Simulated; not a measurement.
# Re4N8, r2SCAN +U: a self-consistent calculation at fixed positions

Program: an electronic-structure code (development build), plane waves with its own PAW datasets. The cell is disordered. It was generated, and needn't be a real material.

## Input

Lengths are in Å, energies in eV and positions fractional. Keys for the starting density, mixing and convergence are left out.

```yaml
crystal:
  lattice:
    - [4.541286, 0.231489, 0.527739]
    - [-0.231757, 4.736657, -0.159804]
    - [0.150037, -0.606488, 5.177897]
  atoms:
    - { symbol: Re, position: [0.651073, 0.820371, 0.837562] }
    - { symbol: Re, position: [0.273982, 0.472087, 0.061797] }
    - { symbol: Re, position: [0.8725, 0.848066, 0.33218] }
    - { symbol: Re, position: [0.620434, 0.348338, 0.393496] }
    - { symbol: "N", position: [0.299838, 0.622994, 0.649387] }
    - { symbol: "N", position: [0.164137, 0.249157, 0.59029] }
    - { symbol: "N", position: [0.325114, 0.831627, 0.413561] }
    - { symbol: "N", position: [0.097212, 0.949605, 0.718109] }
    - { symbol: "N", position: [0.661532, 0.267522, 0.821813] }
    - { symbol: "N", position: [0.975328, 0.543965, 0.575648] }
    - { symbol: "N", position: [0.978351, 0.112723, 0.024513] }
    - { symbol: "N", position: [0.813011, 0.494223, 0.032202] }
kpoints:
  mp_grid: { grid: [4, 4, 4], shift: [0.0, 0.5, 0.0] }
magnetization:
  spin_polarized: false
scf:
  occupations: { method: gaussian, width: 0.0629 }
  lower_state_search: "off"
hamiltonian:
  pseudopotentials: { kind: paw }
  xc: r2scan
  hubbard:
    projectors: all-electron-ortho-atomic
    sites: [{ species: Re, l: d, u_eff: 3.43 }]
basis:
  ecutwfc: 500
```

## Result

- Free energy: -46558.6794 eV per cell, -3879.8900 eV per atom (its zero depends on the PAW datasets)
- Energy extrapolated to zero smearing: -46558.6725 eV per cell
- Valence electrons: 100
- k-points at the start of the run: 32
- Spin: not polarised

Electrons near each atom are the smooth valence density's integral over a sphere (radii in Å: Re 1.40, N 1.02). The spheres may overlap, only waves up to 11 Å⁻¹ are summed, and the values aren't ionic charges.

| Atom | Electrons |
|---|---|
| Re 1 | 13.99 |
| Re 2 | 13.87 |
| Re 3 | 14.03 |
| Re 4 | 13.97 |
| N 5 | 5.11 |
| N 6 | 4.83 |
| N 7 | 4.83 |
| N 8 | 4.95 |
| N 9 | 4.91 |
| N 10 | 5.10 |
| N 11 | 4.90 |
| N 12 | 5.07 |

Eigenvalues of the Hubbard occupation matrices (for one spin):

- Re 1 5d: 0.39 0.44 0.52 0.66 0.76
- Re 2 5d: 0.36 0.46 0.51 0.65 0.82
- Re 3 5d: 0.38 0.42 0.64 0.68 0.73
- Re 4 5d: 0.43 0.45 0.52 0.69 0.74

Long-wave Fourier components of the smooth valence density, as the integral over the cell of the density times exp(-iG·r), in electrons:

| h k l | d, Å | Re | Im |
|---|---|---|---|
| 0 0 1 | 5.106 | -2.13 | -0.17 |
| 0 1 0 | 4.690 | -8.79 | 6.13 |
| 1 0 0 | 4.534 | 1.27 | 8.87 |
| 0 1 -1 | 3.750 | -0.42 | -5.55 |
| 1 0 1 | 3.650 | 1.09 | -3.71 |
| 1 1 0 | 3.291 | 4.90 | 10.6 |
| 1 -1 0 | 3.229 | 9.74 | 3.73 |
| 0 1 1 | 3.219 | -6.06 | 2.83 |
| 1 0 -1 | 3.179 | -3.10 | 1.88 |
| 1 -1 1 | 3.020 | -3.28 | 11.6 |
| 1 1 -1 | 2.774 | -13.4 | 6.18 |
| 1 1 1 | 2.759 | 3.29 | -5.74 |
| 0 0 2 | 2.553 | 4.04 | 7.87 |
| 1 -1 -1 | 2.508 | 10.1 | 15.2 |

This state isn't known to be the ground state.
